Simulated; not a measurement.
# Cd4As6I2, r2SCAN: a self-consistent calculation at fixed positions

Program: an electronic-structure code (development build), plane waves with its own PAW datasets. The cell is a known structure type with other elements put in, then strained and with its atoms displaced. It was generated, and needn't be a real material.

## Input

Lengths are in Å, energies in eV and positions fractional. Keys for the starting density, mixing and convergence are left out.

```yaml
crystal:
  lattice:
    - [4.200623, 4.79153, -0.013226]
    - [4.142849, -4.740508, -0.02114]
    - [1.325761, 0.001638, -7.613121]
  atoms:
    - { symbol: Cd, position: [0.152257, 0.841416, 0.002143] }
    - { symbol: Cd, position: [0.865529, 0.128742, 0.494462] }
    - { symbol: Cd, position: [0.642577, 0.339024, 0.921791] }
    - { symbol: Cd, position: [0.348954, 0.664679, 0.427477] }
    - { symbol: As, position: [0.222437, 0.107728, 0.662301] }
    - { symbol: As, position: [0.144053, 0.195489, 0.16644] }
    - { symbol: As, position: [0.029982, 0.446345, 0.952745] }
    - { symbol: As, position: [0.500331, 0.069143, 0.454275] }
    - { symbol: As, position: [0.438852, 0.351973, 0.226063] }
    - { symbol: As, position: [0.340856, 0.419025, 0.731712] }
    - { symbol: I, position: [0.613006, 0.896451, 0.951067] }
    - { symbol: I, position: [0.884727, 0.655968, 0.461571] }
kpoints:
  mp_grid: { grid: [3, 3, 3], shift: [0.5, 0.5, 0.0] }
magnetization:
  spin_polarized: false
scf:
  occupations: { method: methfessel_paxton, width: 0.0419 }
  lower_state_search: "off"
hamiltonian:
  pseudopotentials: { kind: paw }
  xc: r2scan
basis:
  ecutwfc: 500
```

## Result

- Free energy: -77317.6825 eV per cell, -6443.1402 eV per atom (its zero depends on the PAW datasets)
- Energy extrapolated to zero smearing: -77317.6825 eV per cell
- Valence electrons: 204
- k-points at the start of the run: 14
- Spin: not polarised

Electrons near each atom are the smooth valence density's integral over a sphere (radii in Å: Cd 1.40, As 1.40, I 1.40). The spheres may overlap, only waves up to 11 Å⁻¹ are summed, and the values aren't ionic charges.

| Atom | Electrons |
|---|---|
| Cd 1 | 18.71 |
| Cd 2 | 18.78 |
| Cd 3 | 18.89 |
| Cd 4 | 18.73 |
| As 5 | 14.45 |
| As 6 | 14.43 |
| As 7 | 14.20 |
| As 8 | 14.35 |
| As 9 | 14.45 |
| As 10 | 14.40 |
| I 11 | 15.17 |
| I 12 | 15.13 |

Long-wave Fourier components of the smooth valence density, as the integral over the cell of the density times exp(-iG·r), in electrons:

| h k l | d, Å | Re | Im |
|---|---|---|---|
| 0 0 1 | 7.608 | -0.43 | 0.69 |
| 1 0 0 | 6.260 | -8.89 | -25.0 |
| 0 1 0 | 6.185 | 1.72 | -24.9 |
| 1 0 1 | 5.183 | -0.02 | -2.75 |
| 0 1 1 | 5.147 | -4.78 | -5.37 |
| 1 -1 0 | 4.766 | 0.05 | -3.36 |
| 1 0 -1 | 4.547 | 7.76 | -3.25 |
| 0 1 -1 | 4.513 | -15.1 | -2.47 |
| 1 1 0 | 4.107 | 7.73 | 11.7 |
| 1 -1 -1 | 4.042 | -8.09 | -15.6 |
| 1 -1 1 | 4.036 | -3.53 | -20.5 |
| 1 1 1 | 3.912 | -0.38 | -8.18 |
| 0 0 2 | 3.804 | 55.1 | 24.5 |
| 1 0 2 | 3.461 | -8.91 | 13.0 |

This state isn't known to be the ground state.
